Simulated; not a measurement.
# TlAu2Cr, r2SCAN: a self-consistent calculation at fixed positions

Program: an electronic-structure code (development build), plane waves with its own PAW datasets. The cell is a known structure type with other elements put in, at an estimated volume. It was generated, and needn't be a real material.

## Input

Lengths are in Å, energies in eV and positions fractional. Keys for the starting density, mixing and convergence are left out.

```yaml
crystal:
  lattice:
    - [3.437275, 0.0, 0.0]
    - [-1.718637, 2.97677, 0.0]
    - [-1.718637, 0.992253, 7.098653]
  atoms:
    - { symbol: Tl, position: [0.1667, 0.8333, 0.5001] }
    - { symbol: Au, position: [0.39, 0.61, 0.17] }
    - { symbol: Cr, position: [0.0, 0.0, 0.0] }
    - { symbol: Au, position: [0.61, 0.39, 0.83] }
kpoints:
  mp_grid: { grid: [6, 6, 3], shift: [0.0, 0.0, 0.0] }
magnetization:
  spin_polarized: false
scf:
  occupations: { method: fermi_dirac }
  lower_state_search: "off"
hamiltonian:
  pseudopotentials: { kind: paw }
  xc: r2scan
basis:
  ecutwfc: 500
```

## Result

- Free energy: -41164.0517 eV per cell, -10291.0129 eV per atom (its zero depends on the PAW datasets)
- Energy extrapolated to zero smearing: -41163.9841 eV per cell
- Valence electrons: 65
- k-points at the start of the run: 34
- Spin: not polarised

Electrons near each atom are the smooth valence density's integral over a sphere (radii in Å: Tl 1.40, Au 1.40, Cr 1.40). The spheres may overlap, only waves up to 11 Å⁻¹ are summed, and the values aren't ionic charges.

| Atom | Electrons |
|---|---|
| Tl 1 | 11.32 |
| Au 2 | 18.23 |
| Cr 3 | 14.51 |
| Au 4 | 18.23 |

Long-wave Fourier components of the smooth valence density, as its integral over the cell times exp(-iG·r), in electrons:

| h k l | d, Å | Re | Im |
|---|---|---|---|
| 0 0 1 | 7.099 | 18.1 | 0.01 |
| 0 0 2 | 3.549 | 4.32 | -0.01 |
| 0 1 0 | 2.948 | -5.06 | 5.87 |
| 1 -1 -1 | 2.948 | -5.06 | 5.87 |
| 1 0 0 | 2.948 | -5.06 | -5.87 |
| 0 1 1 | 2.867 | 10.0 | -5.69 |
| 1 0 -1 | 2.867 | 10.0 | 5.69 |
| 1 -1 0 | 2.867 | 10.0 | -5.69 |
| 0 1 -1 | 2.598 | -13.3 | -5.05 |
| 1 0 1 | 2.598 | -13.3 | 5.05 |
| 1 -1 -2 | 2.598 | -13.3 | -5.05 |
| 0 1 2 | 2.440 | 28.6 | 4.62 |
| 1 -1 1 | 2.440 | 28.5 | 4.62 |
| 1 0 -2 | 2.440 | 28.6 | -4.62 |

This state isn't known to be the ground state.
